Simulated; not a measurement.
# Ge4N4O2, r2SCAN: a self-consistent calculation at fixed positions

Program: an electronic-structure code (development build), plane waves with its own PAW datasets. The cell matches entry 1001315 of the Crystallography Open Database, at 1.033 times its volume per atom.

## Input

Lengths are in Å, energies in eV and positions fractional. Keys for the starting density, mixing and convergence are left out.

```yaml
crystal:
  lattice:
    - [4.67748945, 2.88059351, 0.0]
    - [4.67748945, -2.88059351, 0.0]
    - [0.0, 0.0, -5.12835616]
  atoms:
    - { symbol: Ge, position: [0.314, 0.02, 0.624] }
    - { symbol: Ge, position: [0.686, 0.98, 0.124] }
    - { symbol: Ge, position: [0.98, 0.686, 0.624] }
    - { symbol: Ge, position: [0.02, 0.314, 0.124] }
    - { symbol: "N", position: [0.337, 0.051, 0.283] }
    - { symbol: "N", position: [0.663, 0.949, 0.783] }
    - { symbol: "N", position: [0.949, 0.663, 0.283] }
    - { symbol: "N", position: [0.051, 0.337, 0.783] }
    - { symbol: O, position: [0.279, 0.721, 0.77] }
    - { symbol: O, position: [0.721, 0.279, 0.27] }
kpoints:
  mp_grid: { grid: [4, 4, 4], shift: [0.0, 0.0, 0.5] }
magnetization:
  spin_polarized: false
scf:
  occupations: { method: fermi_dirac, width: 0.0168 }
  lower_state_search: "off"
hamiltonian:
  pseudopotentials: { kind: paw }
  xc: r2scan
basis:
  ecutwfc: 500
```

## Result

- Free energy: -19887.8083 eV per cell, -1988.7808 eV per atom (its zero depends on the PAW datasets)
- Energy extrapolated to zero smearing: -19887.8083 eV per cell
- Valence electrons: 88
- k-points at the start of the run: 14
- Spin: not polarised

Electrons near each atom are the smooth valence density's integral over a sphere (radii in Å: Ge 1.40, N 1.02, O 0.95). The spheres may overlap, only waves up to 11 Å⁻¹ are summed, and the values aren't ionic charges.

| Atom | Electrons |
|---|---|
| Ge 1 | 14.08 |
| Ge 2 | 14.08 |
| Ge 3 | 14.08 |
| Ge 4 | 14.08 |
| N 5 | 5.12 |
| N 6 | 5.12 |
| N 7 | 5.12 |
| N 8 | 5.12 |
| O 9 | 5.65 |
| O 10 | 5.65 |

Long-wave Fourier components of the smooth valence density, as its integral over the cell times exp(-iG·r), in electrons:

| h k l | d, Å | Re | Im |
|---|---|---|---|
| 0 1 0 | 4.906 | 15.7 | 0.00 |
| 1 0 0 | 4.906 | 15.7 | 0.00 |
| 1 1 0 | 4.678 | -25.5 | 0.00 |
| 0 1 1 | 3.545 | -16.8 | -11.2 |
| 0 1 -1 | 3.545 | 16.8 | -11.2 |
| 1 0 1 | 3.545 | 16.8 | 11.2 |
| 1 0 -1 | 3.545 | -16.8 | 11.2 |
| 1 -1 0 | 2.881 | -21.4 | 0.00 |
| 1 2 0 | 2.742 | -30.4 | 0.00 |
| 2 1 0 | 2.742 | -30.4 | 0.00 |
| 0 0 2 | 2.564 | -18.7 | -27.9 |
| 1 -1 1 | 2.511 | 9.21 | 26.3 |
| 1 -1 -1 | 2.511 | -9.21 | 26.3 |
| 0 2 0 | 2.453 | -0.72 | 0.00 |

This state isn't known to be the ground state.
